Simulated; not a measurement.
# CsI3Sn, a composed functional: a self-consistent calculation at fixed positions

Program: an electronic-structure code (development build), plane waves with its own PAW datasets. The cell is strained, with displaced atoms. It was generated, and needn't be a real material.

## Input

Lengths are in Å, energies in eV and positions fractional. Keys for the starting density, mixing and convergence are left out.

```yaml
crystal:
  lattice:
    - [6.26322, -0.329614, 0.117647]
    - [-0.329614, 6.5279, -0.127521]
    - [0.117647, -0.127521, 6.428885]
  atoms:
    - { symbol: Cs, position: [0.928297, 0.935931, 0.958761] }
    - { symbol: I, position: [0.960657, 0.510338, 0.525547] }
    - { symbol: I, position: [0.479734, 0.964116, 0.501082] }
    - { symbol: I, position: [0.518046, 0.479867, 0.974111] }
    - { symbol: Sn, position: [0.490781, 0.558378, 0.552546] }
kpoints:
  mp_grid: { grid: [3, 3, 3], shift: [0.5, 0.0, 0.0] }
magnetization:
  spin_polarized: false
scf:
  occupations: { method: fermi_dirac }
  lower_state_search: "off"
hamiltonian:
  pseudopotentials: { kind: paw }
  xc: { exchange: r2scan, correlation: pbe }
basis:
  ecutwfc: 500
```

## Result

- Free energy: -34311.2901 eV per cell, -6862.2580 eV per atom (its zero depends on the PAW datasets)
- Energy extrapolated to zero smearing: -34311.2901 eV per cell
- Valence electrons: 74
- k-points at the start of the run: 14
- Spin: not polarised

Electrons near each atom are the smooth valence density's integral over a sphere (radii in Å: Cs 1.40, I 1.40, Sn 1.40). The spheres may overlap, only waves up to 11 Å⁻¹ are summed, and the values aren't ionic charges.

| Atom | Electrons |
|---|---|
| Cs 1 | 6.68 |
| I 2 | 15.13 |
| I 3 | 15.15 |
| I 4 | 15.14 |
| Sn 5 | 12.10 |

Long-wave Fourier components of the smooth valence density, as its integral over the cell times exp(-iG·r), in electrons:

| h k l | d, Å | Re | Im |
|---|---|---|---|
| 0 1 0 | 6.498 | -20.4 | 9.39 |
| 0 0 1 | 6.422 | -19.9 | 10.5 |
| 1 0 0 | 6.236 | -21.0 | 5.64 |
| 1 -1 0 | 4.747 | 2.02 | -1.37 |
| 0 1 -1 | 4.654 | 2.81 | -0.96 |
| 1 0 1 | 4.552 | 0.75 | 0.45 |
| 0 1 1 | 4.487 | -0.50 | -13.0 |
| 1 0 -1 | 4.399 | 2.98 | 5.02 |
| 1 1 0 | 4.287 | 1.10 | -5.92 |
| 1 -1 1 | 3.917 | 31.3 | 0.08 |
| 1 -1 -1 | 3.725 | 30.6 | -7.65 |
| 1 1 -1 | 3.566 | 27.3 | 8.25 |
| 1 1 1 | 3.564 | 28.1 | 15.2 |
| 0 2 0 | 3.249 | 39.7 | 2.86 |

This state isn't known to be the ground state.
